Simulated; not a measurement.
# Rh2Cu2Al4, HSE06: a self-consistent calculation at fixed positions

Program: an electronic-structure code (development build), plane waves with its own PAW datasets. The cell is a known structure type with other elements put in, at an estimated volume. It was generated, and needn't be a real material.

## Input

Lengths are in Å, energies in eV and positions fractional. Keys for the starting density, mixing and convergence are left out.

```yaml
crystal:
  lattice:
    - [3.858095, 0.0, 0.0]
    - [1.929047, -4.721635, 0.0]
    - [0.0, 0.0, -6.51642]
  atoms:
    - { symbol: Rh, position: [0.4359, 0.1282, 0.75] }
    - { symbol: Rh, position: [0.5641, 0.8718, 0.25] }
    - { symbol: Cu, position: [0.7144, 0.5712, 0.75] }
    - { symbol: Cu, position: [0.2856, 0.4288, 0.25] }
    - { symbol: Al, position: [0.151, 0.698, 0.946] }
    - { symbol: Al, position: [0.849, 0.302, 0.446] }
    - { symbol: Al, position: [0.849, 0.302, 0.054] }
    - { symbol: Al, position: [0.151, 0.698, 0.554] }
kpoints:
  mp_grid: { grid: [3, 3, 2], shift: [0, 0, 0] }
magnetization:
  spin_polarized: false
scf:
  occupations: { method: fermi_dirac }
hamiltonian:
  pseudopotentials: { kind: paw }
  xc: hse06
basis:
  ecutwfc: 420
```

## Result

The hybrid ran on the mesh above. Its free energy and density were then corrected to a 5×4×3 mesh, by adding the change that a PBE run showed between the two meshes.

- Free energy: -28210.9466 eV per cell, -3526.3683 eV per atom (its zero depends on the PAW datasets)
- Valence electrons: 84
- k-points at the start of the run: 8
- Spin: not polarised

Electrons near each atom are the smooth valence density's integral over a sphere (radii in Å: Rh 1.40, Cu 1.40, Al 1.40). The spheres may overlap, only waves up to 11 Å⁻¹ are summed, and the values aren't ionic charges.

| Atom | Electrons |
|---|---|
| Rh 1 | 16.07 |
| Rh 2 | 16.07 |
| Cu 3 | 19.13 |
| Cu 4 | 19.13 |
| Al 5 | 2.28 |
| Al 6 | 2.28 |
| Al 7 | 2.28 |
| Al 8 | 2.28 |

Long-wave Fourier components of the smooth valence density, as its integral over the cell times exp(-iG·r), in electrons:

| h k l | d, Å | Re | Im |
|---|---|---|---|
| 0 1 0 | 4.722 | -13.1 | 0.00 |
| 0 1 1 | 3.824 | 3.17 | 0.00 |
| 0 1 -1 | 3.824 | -3.17 | 0.00 |
| 1 0 0 | 3.571 | -27.4 | 0.00 |
| 1 1 0 | 3.571 | -27.4 | 0.00 |
| 0 0 2 | 3.258 | -51.2 | 0.00 |
| 1 0 1 | 3.132 | -19.7 | 0.00 |
| 1 0 -1 | 3.132 | 19.7 | 0.00 |
| 1 1 1 | 3.132 | 19.7 | 0.00 |
| 1 1 -1 | 3.132 | -19.7 | 0.00 |
| 0 1 2 | 2.682 | 11.2 | 0.00 |
| 0 1 -2 | 2.682 | 11.2 | 0.00 |
| 1 2 0 | 2.439 | 9.74 | 0.00 |
| 1 -1 0 | 2.439 | 9.73 | 0.00 |

This state isn't known to be the ground state.
